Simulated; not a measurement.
# CdNa4P2NTl, r2SCAN: a self-consistent calculation at fixed positions

Program: an electronic-structure code (development build), plane waves with its own PAW datasets. The cell is a stack of two films. It was generated, and needn't be a real material.

## Input

Lengths are in Å, energies in eV and positions fractional. Keys for the starting density, mixing and convergence are left out.

```yaml
crystal:
  lattice:
    - [5.165892, -0.040393, 0.006153]
    - [2.617927, -4.458764, 0.012192]
    - [0.0154, -0.026346, 12.704165]
  atoms:
    - { symbol: Cd, position: [0.716743, 0.907118, 0.646923] }
    - { symbol: Na, position: [0.098568, 0.221859, 0.810434] }
    - { symbol: Na, position: [0.397036, 0.590316, 0.512374] }
    - { symbol: P, position: [0.016592, 0.265032, 0.028679] }
    - { symbol: P, position: [0.683023, 0.93238, 0.433502] }
    - { symbol: Na, position: [0.021358, 0.255244, 0.327669] }
    - { symbol: Na, position: [0.72747, 0.885823, 0.136874] }
    - { symbol: "N", position: [0.73253, 0.857156, 0.909036] }
    - { symbol: Tl, position: [0.376961, 0.558383, 0.9593] }
kpoints:
  mp_grid: { grid: [4, 4, 2], shift: [0.0, 0.0, 0.0] }
magnetization:
  spin_polarized: false
scf:
  occupations: { method: gaussian, width: 0.0132 }
  lower_state_search: "off"
hamiltonian:
  pseudopotentials: { kind: paw }
  xc: r2scan
basis:
  ecutwfc: 500
```

## Result

- Free energy: -27579.8313 eV per cell, -3064.4257 eV per atom (its zero depends on the PAW datasets)
- Energy extrapolated to zero smearing: -27579.8313 eV per cell
- Valence electrons: 84
- k-points at the start of the run: 20
- Spin: not polarised

Electrons near each atom are the smooth valence density's integral over a sphere (radii in Å: Cd 1.40, Na 1.40, P 1.39, N 1.02, Tl 1.40). The spheres may overlap, only waves up to 11 Å⁻¹ are summed, and the values aren't ionic charges.

| Atom | Electrons |
|---|---|
| Cd 1 | 18.59 |
| Na 2 | 8.18 |
| Na 3 | 8.20 |
| P 4 | 4.05 |
| P 5 | 4.16 |
| Na 6 | 8.13 |
| Na 7 | 8.14 |
| N 8 | 4.23 |
| Tl 9 | 11.11 |

Long-wave Fourier components of the smooth valence density, as its integral over the cell times exp(-iG·r), in electrons:

| h k l | d, Å | Re | Im |
|---|---|---|---|
| 0 0 1 | 12.704 | 0.90 | 13.0 |
| 0 0 2 | 6.352 | 9.95 | -2.76 |
| 1 1 0 | 4.495 | -12.5 | 7.89 |
| 0 1 0 | 4.438 | 10.6 | 7.94 |
| 1 0 0 | 4.434 | -2.22 | 13.9 |
| 1 1 1 | 4.243 | -5.54 | -7.73 |
| 0 0 3 | 4.235 | 9.44 | 7.05 |
| 1 1 -1 | 4.232 | 9.47 | 2.19 |
| 0 1 1 | 4.195 | -12.6 | 2.04 |
| 1 0 -1 | 4.187 | 6.56 | -1.70 |
| 1 0 1 | 4.187 | 0.38 | -12.0 |
| 0 1 -1 | 4.184 | -0.35 | -9.23 |
| 1 1 2 | 3.676 | 36.7 | 19.1 |
| 1 1 -2 | 3.662 | -2.33 | -2.89 |

This state isn't known to be the ground state.
